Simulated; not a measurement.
# Si2BrCu2Ga4Pr2, PBE: a self-consistent calculation at fixed positions

Program: an electronic-structure code (development build), plane waves with its own PAW datasets. The cell is a stack of two films. It was generated, and needn't be a real material.

## Input

Lengths are in Å, energies in eV and positions fractional. Keys for the starting density, mixing and convergence are left out.

```yaml
crystal:
  lattice:
    - [4.370344, -0.052252, -0.013318]
    - [2.254857, -5.830116, -0.033847]
    - [-0.031573, 0.048328, 10.200676]
  atoms:
    - { symbol: Si, position: [0.930685, 0.837457, 0.32468] }
    - { symbol: Si, position: [0.273743, 0.144985, 0.041504] }
    - { symbol: Br, position: [0.5915, 0.510179, 0.186372] }
    - { symbol: Cu, position: [0.28072, 0.07484, 0.273989] }
    - { symbol: Cu, position: [0.892725, 0.938986, 0.085115] }
    - { symbol: Ga, position: [0.136271, 0.502005, 0.590709] }
    - { symbol: Ga, position: [0.860833, 0.069743, 0.89246] }
    - { symbol: Ga, position: [0.576062, 0.61684, 0.500983] }
    - { symbol: Ga, position: [0.30277, 0.206074, 0.788382] }
    - { symbol: Pr, position: [0.8687, 0.053529, 0.54309] }
    - { symbol: Pr, position: [0.570383, 0.633423, 0.829766] }
kpoints:
  mp_grid: { grid: [5, 3, 2], shift: [0.5, 0.0, 0.0] }
magnetization:
  spin_polarized: false
scf:
  occupations: { method: fermi_dirac }
  lower_state_search: "off"
hamiltonian:
  pseudopotentials: { kind: paw }
  xc: pbe
basis:
  ecutwfc: 420
```

## Result

- Free energy: -46304.7366 eV per cell, -4209.5215 eV per atom (its zero depends on the PAW datasets)
- Energy extrapolated to zero smearing: -46304.1966 eV per cell
- Valence electrons: 131
- k-points at the start of the run: 16
- Spin: not polarised

Electrons near each atom are the smooth valence density's integral over a sphere (radii in Å: Si 1.40, Br 1.40, Cu 1.40, Ga 1.40, Pr 1.40). The spheres may overlap, only waves up to 11 Å⁻¹ are summed, and the values aren't ionic charges.

| Atom | Electrons |
|---|---|
| Si 1 | 3.15 |
| Si 2 | 3.17 |
| Br 3 | 5.93 |
| Cu 4 | 18.28 |
| Cu 5 | 18.65 |
| Ga 6 | 12.08 |
| Ga 7 | 12.38 |
| Ga 8 | 11.94 |
| Ga 9 | 12.10 |
| Pr 10 | 10.44 |
| Pr 11 | 10.29 |

Long-wave Fourier components of the smooth valence density, as its integral over the cell times exp(-iG·r), in electrons:

| h k l | d, Å | Re | Im |
|---|---|---|---|
| 0 0 1 | 10.200 | 1.44 | 2.54 |
| 0 1 0 | 5.803 | 25.9 | -4.89 |
| 0 0 2 | 5.100 | 0.28 | -4.06 |
| 0 1 -1 | 5.064 | 19.8 | 16.0 |
| 0 1 1 | 5.024 | 30.6 | -23.7 |
| 1 1 0 | 4.122 | 5.20 | -0.78 |
| 1 0 0 | 4.057 | 6.66 | -0.47 |
| 0 1 -2 | 3.849 | -15.5 | 10.6 |
| 1 1 -1 | 3.833 | 17.7 | 12.1 |
| 0 1 2 | 3.813 | 1.99 | 23.5 |
| 1 1 1 | 3.810 | 1.01 | 9.80 |
| 1 0 -1 | 3.773 | 12.3 | 13.2 |
| 1 0 1 | 3.767 | 4.82 | 10.0 |
| 0 0 3 | 3.400 | -24.9 | 14.3 |

This state isn't known to be the ground state.
